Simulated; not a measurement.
# Se4TiZr, r2SCAN0: a self-consistent calculation at fixed positions

Program: an electronic-structure code (development build), plane waves with its own PAW datasets. The cell is strained, with displaced atoms. It was generated, and needn't be a real material.

## Input

Lengths are in Å, energies in eV and positions fractional. Keys for the starting density, mixing and convergence are left out.

```yaml
crystal:
  lattice:
    - [6.261688, -0.007784, 0.018751]
    - [-0.004682, 3.755553, 0.003923]
    - [0.019058, 0.006629, 6.304573]
  atoms:
    - { symbol: Se, position: [0.259201, 0.027954, 0.334558], spin: 0.0 }
    - { symbol: Se, position: [0.739502, 0.981934, 0.65688], spin: 0.0 }
    - { symbol: Ti, position: [0.00122, 0.016815, 0.988425], spin: 1.0 }
    - { symbol: Se, position: [0.21929, 0.480541, 0.840566], spin: 0.0 }
    - { symbol: Se, position: [0.747291, 0.478325, 0.158128], spin: 0.0 }
    - { symbol: Zr, position: [0.008615, 0.45833, 0.519155], spin: 0.0 }
kpoints:
  mp_grid: { grid: [2, 3, 2], shift: [0, 0, 0] }
magnetization:
  spin_polarized: true
scf:
  occupations: { method: fermi_dirac }
hamiltonian:
  pseudopotentials: { kind: paw }
  xc: r2scan0
basis:
  ecutwfc: 500
```

## Result

The hybrid ran on the mesh above. Its free energy and density were then corrected to a 3×5×3 mesh, by adding the change that an r2SCAN run showed between the two meshes.

- Free energy: -28615.0692 eV per cell, -4769.1782 eV per atom (its zero depends on the PAW datasets)
- Valence electrons: 88
- k-points at the start of the run: 8
- Spin: collinear, with every site's spin moment under 0.01 μB

Electrons near each atom are the smooth valence density's integral over a sphere (radii in Å: Se 1.40, Ti 1.40, Zr 1.40). The spheres may overlap, only waves up to 11 Å⁻¹ are summed, and the values aren't ionic charges.

| Atom | Electrons |
|---|---|
| Se 1 | 15.12 |
| Se 2 | 15.14 |
| Ti 3 | 10.69 |
| Se 4 | 15.32 |
| Se 5 | 15.03 |
| Zr 6 | 10.01 |

Long-wave Fourier components of the smooth valence density, as its integral over the cell times exp(-iG·r), in electrons:

| h k l | d, Å | Re | Im |
|---|---|---|---|
| 0 0 1 | 6.304 | 0.92 | 1.52 |
| 1 0 0 | 6.262 | 20.8 | -0.29 |
| 1 0 1 | 4.456 | 2.62 | 3.98 |
| 1 0 -1 | 4.429 | 3.36 | -3.87 |
| 0 1 0 | 3.756 | 1.18 | -6.80 |
| 0 1 1 | 3.229 | -13.4 | -0.98 |
| 1 -1 0 | 3.224 | 1.25 | 2.91 |
| 0 1 -1 | 3.224 | -8.13 | 0.05 |
| 1 1 0 | 3.217 | -5.16 | -2.50 |
| 0 0 2 | 3.152 | -5.91 | -1.00 |
| 2 0 0 | 3.131 | -30.3 | -5.54 |
| 1 -1 1 | 2.872 | -26.0 | -1.95 |
| 1 1 1 | 2.871 | -21.2 | -4.23 |
| 1 -1 -1 | 2.869 | 45.7 | -1.18 |

This state isn't known to be the ground state.
